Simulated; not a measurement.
# P2V2, revPBE +U with spin-orbit coupling: a self-consistent calculation at fixed positions

Program: an electronic-structure code (development build), plane waves with its own PAW datasets. The cell is a known structure type with other elements put in, then strained and with its atoms displaced. It was generated, and needn't be a real material.

## Input

Lengths are in Å, energies in eV and positions fractional. Keys for the starting density, mixing and convergence are left out.

```yaml
crystal:
  lattice:
    - [0.02841, 3.242827, -0.034078]
    - [3.235825, 0.02841, 0.013477]
    - [1.609315, 1.693275, -5.437565]
  atoms:
    - { symbol: P, position: [0.435314, 0.424319, 0.158488] }
    - { symbol: P, position: [0.188809, 0.69179, 0.663748] }
    - { symbol: V, position: [0.08843, 0.028747, 0.983578], spin: 2, spin_axis: [0.27193, 0.28612, -0.9188] }
    - { symbol: V, position: [0.728723, 0.28955, 0.524854], spin: 2, spin_axis: [0.27193, 0.28612, -0.9188] }
kpoints:
  mp_grid: { grid: [6, 6, 4], shift: [0.5, 0.0, 0.5] }
magnetization:
  noncollinear: true
  spin_orbit: true
scf:
  occupations: { method: fermi_dirac, width: 0.0219 }
hamiltonian:
  pseudopotentials: { kind: paw_fr }
  xc: revpbe
  hubbard:
    projectors: all-electron-ortho-atomic
    sites: [{ species: V, l: d, u_eff: 5.26 }]
basis:
  ecutwfc: 420
```

## Result

- Free energy: -7339.9192 eV per cell, -1834.9798 eV per atom (its zero depends on the PAW datasets)
- Energy extrapolated to zero smearing: -7339.9185 eV per cell
- Valence electrons: 36
- k-points at the start of the run: 144
- Spin: spinor wavefunctions
- Total spin moment of the cell: about (4.2, 0.0, 0.0) μB

Electrons near each atom are the smooth valence density's integral over a sphere (radii in Å: P 1.39, V 1.40). The spheres may overlap, only waves up to 11 Å⁻¹ are summed, and the values aren't ionic charges. The spin moments are the program's own, under a smooth weight round each atom that overlaps its neighbours', so an atom can show some of a neighbour's spin and they needn't add up to the total.

| Atom | Electrons | Spin moment (x, y, z), μB |
|---|---|---|
| P 1 | 4.86 | -0.21, 0.00, 0.00 |
| P 2 | 5.11 | -0.13, 0.00, 0.00 |
| V 3 | 12.51 | 2.03, -0.02, -0.03 |
| V 4 | 12.42 | 1.97, -0.01, 0.03 |

Eigenvalues of the Hubbard occupation matrices (spin and orbital together):

- V 3 3d: 0.06 0.07 0.10 0.15 0.19 0.26 0.57 0.70 0.86 0.91
- V 4 3d: 0.06 0.06 0.11 0.19 0.24 0.29 0.35 0.65 0.93 0.95

Long-wave Fourier components of the smooth valence density, as the integral over the cell of the density times exp(-iG·r), in electrons:

| h k l | d, Å | Re | Im |
|---|---|---|---|
| 0 0 1 | 5.426 | 0.20 | 2.93 |
| 1 0 1 | 3.124 | 7.16 | -9.65 |
| 0 1 0 | 3.108 | 3.79 | -8.87 |
| 0 1 1 | 3.093 | 8.93 | 6.58 |
| 1 0 0 | 3.088 | 5.04 | 1.24 |
| 0 0 2 | 2.713 | 13.7 | -3.40 |
| 1 0 2 | 2.440 | 6.92 | 5.67 |
| 0 1 -1 | 2.422 | 8.29 | 3.92 |
| 0 1 2 | 2.401 | 4.11 | -4.90 |
| 1 0 -1 | 2.389 | 6.42 | -11.8 |
| 1 1 1 | 2.311 | -1.01 | -2.06 |
| 1 -1 0 | 2.270 | 0.07 | -4.92 |
| 1 1 2 | 2.133 | 11.3 | -6.57 |
| 1 1 0 | 2.119 | 11.3 | -4.15 |

This state isn't known to be the ground state.
